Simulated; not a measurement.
# PbCoO3, PBE0: a self-consistent calculation at fixed positions

Program: an electronic-structure code (development build), plane waves with its own PAW datasets. The cell is a known structure type with other elements put in, at an estimated volume. It was generated, and needn't be a real material.

## Input

Lengths are in Å, energies in eV and positions fractional. Keys for the starting density, mixing and convergence are left out.

```yaml
crystal:
  lattice:
    - [3.93260882, 0.0, 0.0]
    - [0.0, 3.93260882, 0.0]
    - [0.0, 0.0, 3.99811406]
  atoms:
    - { symbol: Pb, position: [0.0, 0.0, 0.0], spin: 0.0 }
    - { symbol: Co, position: [0.5, 0.5, 0.523], spin: 3.0 }
    - { symbol: O, position: [0.5, 0.5, 0.061], spin: 0.0 }
    - { symbol: O, position: [0.5, 0.0, 0.563], spin: 0.0 }
    - { symbol: O, position: [0.0, 0.5, 0.563], spin: 0.0 }
kpoints:
  mp_grid: { grid: [5, 5, 5], shift: [0, 0, 0] }
magnetization:
  spin_polarized: true
scf:
  occupations: { method: fermi_dirac }
hamiltonian:
  pseudopotentials: { kind: paw }
  xc: pbe0
basis:
  ecutwfc: 420
```

## Result

- Free energy: -18729.2155 eV per cell, -3745.8431 eV per atom (its zero depends on the PAW datasets)
- Energy extrapolated to zero smearing: -18729.2097 eV per cell
- Valence electrons: 49
- k-points at the start of the run: 18
- Spin: collinear
- Total spin moment of the cell: about 3.2 μB

Electrons near each atom are the smooth valence density's integral over a sphere (radii in Å: Pb 1.40, Co 1.39, O 0.95). The spheres may overlap, only waves up to 11 Å⁻¹ are summed, and the values aren't ionic charges. The spin moments are the program's own, from other spheres that don't overlap.

| Atom | Electrons | Spin moment, μB |
|---|---|---|
| Pb 1 | 11.71 | 0.03 |
| Co 2 | 17.00 | 2.66 |
| O 3 | 5.61 | 0.30 |
| O 4 | 5.63 | 0.02 |
| O 5 | 5.63 | 0.02 |

Long-wave Fourier components of the smooth valence density, as the integral over the cell of the density times exp(-iG·r), in electrons:

| h k l | d, Å | Re | Im |
|---|---|---|---|
| 0 0 1 | 3.998 | -9.02 | 3.98 |
| 0 1 0 | 3.933 | -9.46 | 0.00 |
| 1 0 0 | 3.933 | -9.46 | 0.00 |
| 0 1 1 | 2.804 | 14.7 | -0.09 |
| 0 1 -1 | 2.804 | 14.7 | 0.09 |
| 1 0 1 | 2.804 | 14.7 | -0.09 |
| 1 0 -1 | 2.804 | 14.7 | 0.09 |
| 1 1 0 | 2.781 | 14.3 | 0.00 |
| 1 -1 0 | 2.781 | 14.3 | 0.00 |
| 1 1 1 | 2.283 | 4.83 | -2.61 |
| 1 1 -1 | 2.283 | 4.83 | 2.61 |
| 1 -1 1 | 2.283 | 4.83 | -2.61 |
| 1 -1 -1 | 2.283 | 4.83 | 2.61 |
| 0 0 2 | 1.999 | 19.8 | -9.06 |

This state isn't known to be the ground state. A hybrid can settle in a wrong state on a partly filled d or f shell, so these values are doubtful.
